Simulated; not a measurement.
# Pb4Pt4, a composed functional: a self-consistent calculation at fixed positions

Program: an electronic-structure code (development build), plane waves with its own PAW datasets. The cell is strained, with displaced atoms. It was generated, and needn't be a real material.

## Input

Lengths are in Å, energies in eV and positions fractional. Keys for the starting density, mixing and convergence are left out.

```yaml
crystal:
  lattice:
    - [6.225943, 3.591584, -0.015531]
    - [-2.112759, 3.656441, -0.025556]
    - [0.006436, -0.034175, 5.423429]
  atoms:
    - { symbol: Pb, position: [0.999193, 0.007574, 0.996113] }
    - { symbol: Pb, position: [0.489695, 0.508241, 0.008945] }
    - { symbol: Pb, position: [0.995002, 0.000696, 0.504463] }
    - { symbol: Pb, position: [0.501724, 0.499156, 0.503923] }
    - { symbol: Pt, position: [0.161575, 0.494321, 0.251869] }
    - { symbol: Pt, position: [0.664172, 0.990909, 0.250526] }
    - { symbol: Pt, position: [0.335756, 0.001086, 0.748214] }
    - { symbol: Pt, position: [0.822709, 0.498755, 0.757511] }
kpoints:
  mp_grid: { grid: [2, 3, 2], shift: [0, 0, 0] }
magnetization:
  spin_polarized: false
scf:
  occupations: { method: fermi_dirac }
hamiltonian:
  pseudopotentials: { kind: paw }
  xc:
    exchange: pbe
    correlation: pbe
    exx: { coeff: 0.199, omega: 0.335 }
basis:
  ecutwfc: 420
```

## Result

The hybrid ran on the mesh above. Its free energy and density were then corrected to a 3×4×4 mesh, by adding the change that a PBE run showed between the two meshes.

- Free energy: -97732.4916 eV per cell, -12216.5614 eV per atom (its zero depends on the PAW datasets)
- Valence electrons: 128
- k-points at the start of the run: 8
- Spin: not polarised

Electrons near each atom are the smooth valence density's integral over a sphere (radii in Å: Pb 1.40, Pt 1.40). The spheres may overlap, only waves up to 11 Å⁻¹ are summed, and the values aren't ionic charges.

| Atom | Electrons |
|---|---|
| Pb 1 | 12.33 |
| Pb 2 | 12.35 |
| Pb 3 | 12.32 |
| Pb 4 | 12.35 |
| Pt 5 | 17.09 |
| Pt 6 | 17.09 |
| Pt 7 | 17.09 |
| Pt 8 | 17.10 |

Long-wave Fourier components of the smooth valence density, as its integral over the cell times exp(-iG·r), in electrons:

| h k l | d, Å | Re | Im |
|---|---|---|---|
| 1 0 0 | 7.188 | -0.93 | 0.57 |
| 0 0 1 | 5.423 | 0.31 | 0.22 |
| 1 0 -1 | 4.338 | 0.82 | 0.17 |
| 1 0 1 | 4.320 | -0.12 | -0.57 |
| 0 1 0 | 4.223 | -0.01 | 0.04 |
| 1 -1 0 | 3.642 | 11.1 | 1.65 |
| 1 1 0 | 3.640 | 9.14 | -1.32 |
| 2 0 0 | 3.594 | 9.79 | 0.26 |
| 0 1 -1 | 3.352 | -1.06 | -0.61 |
| 0 1 1 | 3.312 | -0.12 | 0.83 |
| 1 1 -1 | 3.040 | -37.7 | -2.90 |
| 1 -1 1 | 3.035 | 38.5 | 0.83 |
| 1 -1 -1 | 3.012 | -38.6 | 0.42 |
| 1 1 1 | 3.005 | 37.2 | 1.12 |

This state isn't known to be the ground state.
